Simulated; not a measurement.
# O4Bi2K2, B3LYP: a self-consistent calculation at fixed positions

Program: an electronic-structure code (development build), plane waves with its own PAW datasets. The cell is strained, with displaced atoms. It was generated, and needn't be a real material. It carries a charge of +1 e.

## Input

Lengths are in Å, energies in eV and positions fractional. Keys for the starting density, mixing and convergence are left out.

```yaml
crystal:
  lattice:
    - [3.86791, 3.913033, -0.061956]
    - [3.847158, -3.892471, 0.056105]
    - [3.372089, 0.082194, -4.983875]
  atoms:
    - { symbol: O, position: [0.521779, 0.913569, 0.728488] }
    - { symbol: O, position: [0.109123, 0.477586, 0.741749] }
    - { symbol: O, position: [0.425668, 0.089219, 0.282346] }
    - { symbol: O, position: [0.884655, 0.545797, 0.22805] }
    - { symbol: Bi, position: [0.145616, 0.860953, 0.738574] }
    - { symbol: Bi, position: [0.856372, 0.120942, 0.251795] }
    - { symbol: K, position: [0.62315, 0.374616, 0.746971] }
    - { symbol: K, position: [0.402235, 0.617619, 0.237455] }
kpoints:
  mp_grid: { grid: [2, 2, 2], shift: [0, 0, 0] }
magnetization:
  spin_polarized: false
scf:
  occupations: { method: methfessel_paxton, width: 0.0175 }
hamiltonian:
  pseudopotentials: { kind: paw }
  xc: b3lyp
total_charge: 1
basis:
  ecutwfc: 420
```

## Result

The hybrid ran on the mesh above. Its free energy and density were then corrected to a 4×4×4 mesh, by adding the change that a BLYP run showed between the two meshes.

- Free energy: -30194.8672 eV per cell, -3774.3584 eV per atom (its zero depends on the PAW datasets)
- Valence electrons: 71
- k-points at the start of the run: 8
- Spin: not polarised

Electrons near each atom are the smooth valence density's integral over a sphere (radii in Å: O 0.95, Bi 1.40, K 1.40). The spheres may overlap, only waves up to 11 Å⁻¹ are summed, and the values aren't ionic charges.

| Atom | Electrons |
|---|---|
| O 1 | 5.61 |
| O 2 | 5.56 |
| O 3 | 5.54 |
| O 4 | 5.50 |
| Bi 5 | 12.74 |
| Bi 6 | 12.45 |
| K 7 | 7.88 |
| K 8 | 7.90 |

Long-wave Fourier components of the smooth valence density, as the integral over the cell of the density times exp(-iG·r), in electrons:

| h k l | d, Å | Re | Im |
|---|---|---|---|
| 0 0 1 | 4.980 | -1.89 | 0.12 |
| 0 1 0 | 4.972 | 3.76 | 1.38 |
| 1 0 0 | 4.912 | 0.98 | -0.86 |
| 1 0 1 | 4.717 | 13.5 | 1.39 |
| 0 1 1 | 4.611 | -12.5 | -0.36 |
| 1 -1 0 | 3.901 | -14.5 | -1.75 |
| 1 1 1 | 3.840 | -0.59 | 0.34 |
| 1 1 0 | 3.193 | 9.74 | -0.72 |
| 1 -1 1 | 3.116 | 13.3 | -3.35 |
| 1 -1 -1 | 3.028 | -10.8 | 4.58 |
| 0 1 -1 | 2.955 | 4.70 | 0.92 |
| 1 1 2 | 2.908 | -10.4 | -0.47 |
| 1 0 -1 | 2.904 | -7.61 | 0.85 |
| 1 0 2 | 2.783 | -0.39 | -0.84 |

This state isn't known to be the ground state.
